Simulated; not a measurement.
# VF6Cs3, PBE: a self-consistent calculation at fixed positions

Program: an electronic-structure code (development build), plane waves with its own PAW datasets. The cell is a known structure type with other elements put in, then strained and with its atoms displaced. It was generated, and needn't be a real material.

## Input

Lengths are in Å, energies in eV and positions fractional. Keys for the starting density, mixing and convergence are left out.

```yaml
crystal:
  lattice:
    - [-0.050012, 4.611359, 4.557088]
    - [4.608118, 0.172898, 4.334178]
    - [4.885061, 4.665393, -0.104045]
  atoms:
    - { symbol: V, position: [0.012015, 0.972879, 0.020621] }
    - { symbol: F, position: [0.807312, 0.18077, 0.222905] }
    - { symbol: F, position: [0.208197, 0.794923, 0.232233] }
    - { symbol: F, position: [0.173426, 0.786141, 0.793011] }
    - { symbol: F, position: [0.812084, 0.201479, 0.783525] }
    - { symbol: F, position: [0.162889, 0.237303, 0.78646] }
    - { symbol: F, position: [0.756414, 0.818307, 0.218581] }
    - { symbol: Cs, position: [0.261024, 0.254687, 0.24729] }
    - { symbol: Cs, position: [0.73514, 0.760396, 0.768019] }
    - { symbol: Cs, position: [0.506992, 0.489076, 0.491737] }
kpoints:
  mp_grid: { grid: [4, 4, 4], shift: [0.5, 0.0, 0.5] }
magnetization:
  spin_polarized: false
scf:
  occupations: { method: fermi_dirac }
  lower_state_search: "off"
hamiltonian:
  pseudopotentials: { kind: paw }
  xc: pbe
basis:
  ecutwfc: 420
```

## Result

- Free energy: -24784.8579 eV per cell, -2478.4858 eV per atom (its zero depends on the PAW datasets)
- Energy extrapolated to zero smearing: -24784.6732 eV per cell
- Valence electrons: 82
- k-points at the start of the run: 32
- Spin: not polarised

Electrons near each atom are the smooth valence density's integral over a sphere (radii in Å: V 1.40, F 0.96, Cs 1.40). The spheres may overlap, only waves up to 11 Å⁻¹ are summed, and the values aren't ionic charges.

| Atom | Electrons |
|---|---|
| V 1 | 13.11 |
| F 2 | 6.72 |
| F 3 | 6.74 |
| F 4 | 6.70 |
| F 5 | 6.71 |
| F 6 | 6.73 |
| F 7 | 6.74 |
| Cs 8 | 6.69 |
| Cs 9 | 6.70 |
| Cs 10 | 6.79 |

Long-wave Fourier components of the smooth valence density, as its integral over the cell times exp(-iG·r), in electrons:

| h k l | d, Å | Re | Im |
|---|---|---|---|
| 0 0 1 | 5.470 | 13.2 | -1.98 |
| 1 0 0 | 5.397 | 17.0 | 0.52 |
| 1 1 1 | 5.318 | 13.2 | -0.58 |
| 0 1 0 | 5.058 | 16.0 | 1.22 |
| 0 1 1 | 4.758 | 19.4 | -1.36 |
| 1 0 1 | 4.546 | 18.5 | 2.79 |
| 1 1 0 | 4.488 | 19.5 | 2.04 |
| 1 0 -1 | 3.388 | 12.3 | -3.37 |
| 1 1 2 | 3.373 | 9.54 | -0.44 |
| 2 1 1 | 3.241 | 11.2 | -0.64 |
| 1 -1 0 | 3.208 | 11.2 | 3.76 |
| 1 2 1 | 3.154 | 10.2 | -1.40 |
| 0 1 -1 | 3.149 | 8.99 | 5.30 |
| 0 1 2 | 2.935 | -1.10 | -1.51 |

This state isn't known to be the ground state.
